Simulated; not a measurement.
# HoS2Na, PBE +U: a self-consistent calculation at fixed positions

Program: an electronic-structure code (development build), plane waves with its own PAW datasets. The cell matches entry 4030529 of the Crystallography Open Database, at 0.983 times its volume per atom.

## Input

Lengths are in Å, energies in eV and positions fractional. Keys for the starting density, mixing and convergence are left out.

```yaml
crystal:
  lattice:
    - [1.965714, 3.404716, 0.0]
    - [-1.965714, 3.404716, 0.0]
    - [0.0, -2.269807, 6.573957]
  atoms:
    - { symbol: Ho, position: [0.0, 0.0, 0.0] }
    - { symbol: S, position: [0.25749, 0.25749, 0.77247] }
    - { symbol: S, position: [0.74251, 0.74251, 0.22753] }
    - { symbol: Na, position: [0.5, 0.5, 0.5] }
kpoints:
  mp_grid: { grid: [5, 5, 3], shift: [0.0, 0.0, 0.0] }
magnetization:
  spin_polarized: false
scf:
  occupations: { method: gaussian, width: 0.0714 }
hamiltonian:
  pseudopotentials: { kind: paw }
  xc: pbe
  hubbard:
    projectors: all-electron-ortho-atomic
    sites: [{ species: Ho, l: f, u_eff: 6.06 }]
basis:
  ecutwfc: 420
```

## Result

- Free energy: -14611.9156 eV per cell, -3652.9789 eV per atom (its zero depends on the PAW datasets)
- Energy extrapolated to zero smearing: -14611.9156 eV per cell
- Valence electrons: 42
- k-points at the start of the run: 38 (the crystal's symmetry wasn't imposed)
- Spin: not polarised

Electrons near each atom are the smooth valence density's integral over a sphere (radii in Å: Ho 1.40, S 1.32, Na 1.40). The spheres may overlap, only waves up to 11 Å⁻¹ are summed, and the values aren't ionic charges.

| Atom | Electrons |
|---|---|
| Ho 1 | 18.84 |
| S 2 | 5.41 |
| S 3 | 5.41 |
| Na 4 | 8.27 |

Eigenvalues of the Hubbard occupation matrices (for one spin):

- Ho 1 4f: 0.04 0.07 1.00 1.00 1.00 1.00 1.00

Long-wave Fourier components of the smooth valence density, as its integral over the cell times exp(-iG·r), in electrons:

| h k l | d, Å | Re | Im |
|---|---|---|---|
| 0 0 1 | 6.574 | 11.9 | 0.00 |
| 1 0 0 | 3.355 | 7.14 | 0.00 |
| 0 1 0 | 3.355 | 7.16 | 0.00 |
| 1 1 -1 | 3.355 | 7.14 | 0.00 |
| 0 0 2 | 3.287 | 15.2 | 0.00 |
| 1 1 0 | 3.218 | 14.9 | 0.00 |
| 1 0 -1 | 3.218 | 14.9 | 0.00 |
| 0 1 -1 | 3.218 | 14.9 | 0.00 |
| 1 0 1 | 2.802 | 23.9 | 0.00 |
| 0 1 1 | 2.802 | 23.9 | 0.00 |
| 1 1 -2 | 2.802 | 23.9 | 0.00 |
| 1 1 1 | 2.577 | 4.83 | 0.00 |
| 0 1 -2 | 2.577 | 4.82 | 0.00 |
| 1 0 -2 | 2.577 | 4.83 | 0.00 |

This state isn't known to be the ground state.
